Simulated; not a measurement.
# Zn6Pr2Ge3, a composed functional: a self-consistent calculation at fixed positions

Program: an electronic-structure code (development build), plane waves with its own PAW datasets. The cell is a known structure type with other elements put in, at an estimated volume. It was generated, and needn't be a real material.

## Input

Lengths are in Å, energies in eV and positions fractional. Keys for the starting density, mixing and convergence are left out.

```yaml
crystal:
  lattice:
    - [7.767214, 0.0, 0.0]
    - [-3.883607, 6.726605, 0.0]
    - [0.0, 0.0, 4.15086]
  atoms:
    - { symbol: Zn, position: [0.1897, 0.0, 0.0] }
    - { symbol: Zn, position: [0.8103, 0.8103, 0.0] }
    - { symbol: Zn, position: [0.0, 0.1897, 0.0] }
    - { symbol: Pr, position: [0.3333, 0.6667, 0.0] }
    - { symbol: Pr, position: [0.6667, 0.3333, 0.0] }
    - { symbol: Ge, position: [0.3827, 0.0, 0.5] }
    - { symbol: Ge, position: [0.6173, 0.6173, 0.5] }
    - { symbol: Ge, position: [0.0, 0.3827, 0.5] }
    - { symbol: Zn, position: [0.7112, 0.0, 0.5] }
    - { symbol: Zn, position: [0.2888, 0.2888, 0.5] }
    - { symbol: Zn, position: [0.0, 0.7112, 0.5] }
kpoints:
  mp_grid: { grid: [3, 3, 4], shift: [0.0, 0.0, 0.5] }
magnetization:
  spin_polarized: false
scf:
  occupations: { method: fermi_dirac, width: 0.1041 }
  lower_state_search: "off"
hamiltonian:
  pseudopotentials: { kind: paw }
  xc:
    exchange: { pbe: { weight: 1.0, kappa: 0.524, mu: 0.1516 } }
    correlation: lyp
basis:
  ecutwfc: 420
```

## Result

- Free energy: -46196.8707 eV per cell, -4199.7155 eV per atom (its zero depends on the PAW datasets)
- Energy extrapolated to zero smearing: -46196.3393 eV per cell
- Valence electrons: 140
- k-points at the start of the run: 8
- Spin: not polarised

Electrons near each atom are the smooth valence density's integral over a sphere (radii in Å: Zn 1.40, Pr 1.40, Ge 1.40). The spheres may overlap, only waves up to 11 Å⁻¹ are summed, and the values aren't ionic charges.

| Atom | Electrons |
|---|---|
| Zn 1 | 11.42 |
| Zn 2 | 11.42 |
| Zn 3 | 11.42 |
| Pr 4 | 10.39 |
| Pr 5 | 10.39 |
| Ge 6 | 13.12 |
| Ge 7 | 13.12 |
| Ge 8 | 13.12 |
| Zn 9 | 11.22 |
| Zn 10 | 11.22 |
| Zn 11 | 11.22 |

Long-wave Fourier components of the smooth valence density, as its integral over the cell times exp(-iG·r), in electrons:

| h k l | d, Å | Re | Im |
|---|---|---|---|
| 0 1 0 | 6.727 | 8.04 | 0.00 |
| 1 0 0 | 6.727 | 8.04 | 0.00 |
| 1 -1 0 | 6.727 | 8.03 | 0.00 |
| 0 0 1 | 4.151 | -17.9 | 0.00 |
| 1 1 0 | 3.884 | -13.0 | -14.0 |
| 1 -2 0 | 3.884 | -13.0 | -14.0 |
| 2 -1 0 | 3.884 | -13.0 | 14.0 |
| 0 1 1 | 3.532 | 9.54 | 0.00 |
| 0 1 -1 | 3.532 | 9.54 | 0.00 |
| 1 0 1 | 3.532 | 9.54 | 0.00 |
| 1 0 -1 | 3.532 | 9.54 | 0.00 |
| 1 -1 1 | 3.532 | 9.53 | 0.00 |
| 1 -1 -1 | 3.532 | 9.53 | 0.00 |
| 0 2 0 | 3.363 | -5.07 | 0.00 |

This state isn't known to be the ground state.
